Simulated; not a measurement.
# Ag2YIn, a composed functional: a self-consistent calculation at fixed positions

Program: an electronic-structure code (development build), plane waves with its own PAW datasets. The cell is strained, with displaced atoms. It was generated, and needn't be a real material.

## Input

Lengths are in Å, energies in eV and positions fractional. Keys for the starting density, mixing and convergence are left out.

```yaml
crystal:
  lattice:
    - [-0.017039, 3.48921, 3.443748]
    - [3.562711, -0.010237, 3.436947]
    - [3.549384, 3.469082, 0.00309]
  atoms:
    - { symbol: Ag, position: [0.249694, 0.271432, 0.242255] }
    - { symbol: Ag, position: [0.766402, 0.752125, 0.737301] }
    - { symbol: "Y", position: [0.526186, 0.557223, 0.470035] }
    - { symbol: In, position: [0.957332, 0.018997, 0.972072] }
kpoints:
  mp_grid: { grid: [3, 3, 3], shift: [0, 0, 0] }
magnetization:
  spin_polarized: false
scf:
  occupations: { method: cold, width: 0.0265 }
hamiltonian:
  pseudopotentials: { kind: paw }
  xc: { exchange: pbe, correlation: pbe, exx: { coeff: 0.339 } }
basis:
  ecutwfc: 420
```

## Result

The hybrid ran on the mesh above. Its free energy and density were then corrected to a 5×5×5 mesh, by adding the change that a PBE run showed between the two meshes.

- Free energy: -24643.4412 eV per cell, -6160.8603 eV per atom (its zero depends on the PAW datasets)
- Valence electrons: 62
- k-points at the start of the run: 14
- Spin: not polarised

Electrons near each atom are the smooth valence density's integral over a sphere (radii in Å: Ag 1.40, Y 1.40, In 1.40). The spheres may overlap, only waves up to 11 Å⁻¹ are summed, and the values aren't ionic charges.

| Atom | Electrons |
|---|---|
| Ag 1 | 18.17 |
| Ag 2 | 18.18 |
| Y 3 | 8.82 |
| In 4 | 11.50 |

Long-wave Fourier components of the smooth valence density, as the integral over the cell of the density times exp(-iG·r), in electrons:

| h k l | d, Å | Re | Im |
|---|---|---|---|
| 1 0 0 | 4.052 | 3.85 | 3.57 |
| 0 1 0 | 4.041 | 1.08 | 1.46 |
| 1 1 1 | 4.026 | 3.13 | 5.24 |
| 0 0 1 | 4.021 | 2.03 | 0.31 |
| 0 1 1 | 3.564 | -13.4 | -0.31 |
| 1 0 1 | 3.484 | -14.1 | 3.42 |
| 1 1 0 | 3.439 | -14.0 | 1.68 |
| 1 -1 0 | 2.502 | 31.3 | 3.66 |
| 1 1 2 | 2.481 | 30.9 | 2.47 |
| 1 0 -1 | 2.476 | 31.2 | -3.25 |
| 1 2 1 | 2.474 | 30.3 | -4.16 |
| 2 1 1 | 2.451 | 29.7 | -0.81 |
| 0 1 -1 | 2.444 | 30.2 | -6.73 |
| 1 -1 -1 | 2.144 | -0.52 | 1.16 |

This state isn't known to be the ground state.
